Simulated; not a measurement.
# H2Tb2Nd2, PBE: a self-consistent calculation at fixed positions

Program: an electronic-structure code (development build), plane waves with its own PAW datasets. The cell is a known structure type with other elements put in, at an estimated volume. It was generated, and needn't be a real material.

## Input

Lengths are in Å, energies in eV and positions fractional. Keys for the starting density, mixing and convergence are left out.

```yaml
crystal:
  lattice:
    - [1.8954768, 3.28306112, 0.0]
    - [-1.8954768, 3.28306112, 0.0]
    - [-1.8954768, 1.09435007, 9.27341869]
  atoms:
    - { symbol: H, position: [0.198, 0.604, 0.594] }
    - { symbol: H, position: [0.802, 0.396, 0.406] }
    - { symbol: Tb, position: [0.3893, 0.2214, 0.1679], spin: 6.0 }
    - { symbol: Tb, position: [0.6107, 0.7786, 0.8321], spin: 6.0 }
    - { symbol: Nd, position: [0.11723, 0.76554, 0.35169], spin: 3.0 }
    - { symbol: Nd, position: [0.88277, 0.23446, 0.64831], spin: 3.0 }
kpoints:
  mp_grid: { grid: [6, 6, 2], shift: [0.0, 0.5, 0.0] }
magnetization:
  spin_polarized: true
scf:
  occupations: { method: fermi_dirac }
hamiltonian:
  pseudopotentials: { kind: paw }
  xc: pbe
basis:
  ecutwfc: 420
```

## Result

- Free energy: -34580.0103 eV per cell, -5763.3351 eV per atom (its zero depends on the PAW datasets)
- Energy extrapolated to zero smearing: -34579.7143 eV per cell
- Valence electrons: 68
- k-points at the start of the run: 36 (the crystal's symmetry wasn't imposed)
- Spin: collinear
- Total spin moment of the cell: about 4.1 μB

Electrons near each atom are the smooth valence density's integral over a sphere (radii in Å: H 0.66, Tb 1.40, Nd 1.40). The spheres may overlap, only waves up to 11 Å⁻¹ are summed, and the values aren't ionic charges. The spin moments are the program's own, from other spheres that don't overlap.

| Atom | Electrons | Spin moment, μB |
|---|---|---|
| H 1 | 0.69 | -0.02 |
| H 2 | 0.69 | -0.02 |
| Tb 3 | 17.04 | 5.65 |
| Tb 4 | 17.04 | 5.65 |
| Nd 5 | 11.98 | -3.08 |
| Nd 6 | 11.98 | -3.08 |

Long-wave Fourier components of the smooth valence density, as its integral over the cell times exp(-iG·r), in electrons:

| h k l | d, Å | Re | Im |
|---|---|---|---|
| 0 0 1 | 9.273 | 0.73 | 0.00 |
| 0 0 2 | 4.637 | -20.5 | 0.00 |
| 0 1 1 | 3.260 | -7.52 | 0.00 |
| 1 0 0 | 3.260 | -7.52 | 0.00 |
| 1 1 0 | 3.260 | -7.52 | 0.00 |
| 0 1 0 | 3.195 | 4.61 | 0.00 |
| 1 0 -1 | 3.195 | 4.61 | 0.00 |
| 1 1 1 | 3.195 | 4.61 | 0.00 |
| 0 0 3 | 3.091 | -10.4 | 0.00 |
| 1 1 -1 | 2.969 | -33.7 | 0.00 |
| 0 1 2 | 2.969 | -33.7 | 0.00 |
| 1 0 1 | 2.969 | -33.7 | 0.00 |
| 0 1 -1 | 2.828 | 11.7 | 0.00 |
| 1 0 -2 | 2.828 | 11.7 | 0.00 |

This state isn't known to be the ground state. An open f shell has many self-consistent states, and a run often ends in a higher one.
